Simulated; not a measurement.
# HI, r2SCAN: a self-consistent calculation at fixed positions

Program: an electronic-structure code (development build), plane waves with its own PAW datasets. The cell is a known structure type with other elements put in, at an estimated volume. It was generated, and needn't be a real material.

## Input

Lengths are in Å, energies in eV and positions fractional. Keys for the starting density, mixing and convergence are left out.

```yaml
crystal:
  lattice:
    - [0.0, 3.131086, 3.131086]
    - [3.131086, 0.0, 3.131086]
    - [3.131086, 3.131086, 0.0]
  atoms:
    - { symbol: H, position: [0.0, 0.0, 0.0] }
    - { symbol: I, position: [0.5, 0.5, 0.5] }
kpoints:
  mp_grid: { grid: [5, 5, 5], shift: [0.0, 0.0, 0.0] }
magnetization:
  spin_polarized: false
scf:
  occupations: { method: fermi_dirac }
  lower_state_search: "off"
hamiltonian:
  pseudopotentials: { kind: paw }
  xc: r2scan
basis:
  ecutwfc: 500
```

## Result

- Free energy: -7541.1582 eV per cell, -3770.5791 eV per atom (its zero depends on the PAW datasets)
- Energy extrapolated to zero smearing: -7541.1336 eV per cell
- Valence electrons: 18
- k-points at the start of the run: 10
- Spin: not polarised

Electrons near each atom are the smooth valence density's integral over a sphere (radii in Å: H 0.66, I 1.40). The spheres may overlap, only waves up to 11 Å⁻¹ are summed, and the values aren't ionic charges.

| Atom | Electrons |
|---|---|
| H 1 | 0.36 |
| I 2 | 14.86 |

Long-wave Fourier components of the smooth valence density, as the integral over the cell of the density times exp(-iG·r), in electrons:

| h k l | d, Å | Re | Im |
|---|---|---|---|
| 0 0 1 | 3.615 | -11.0 | 0.00 |
| 0 1 0 | 3.615 | -11.0 | 0.00 |
| 1 0 0 | 3.615 | -11.0 | 0.00 |
| 1 1 1 | 3.615 | -11.0 | 0.00 |
| 0 1 1 | 3.131 | 10.9 | 0.00 |
| 1 0 1 | 3.131 | 10.9 | 0.00 |
| 1 1 0 | 3.131 | 10.9 | 0.00 |
| 1 -1 0 | 2.214 | 7.65 | 0.00 |
| 0 1 -1 | 2.214 | 7.65 | 0.00 |
| 1 0 -1 | 2.214 | 7.65 | 0.00 |
| 1 2 1 | 2.214 | 7.65 | 0.00 |
| 2 1 1 | 2.214 | 7.65 | 0.00 |
| 1 1 2 | 2.214 | 7.65 | 0.00 |
| 0 2 1 | 1.888 | -5.78 | 0.00 |

This state isn't known to be the ground state.
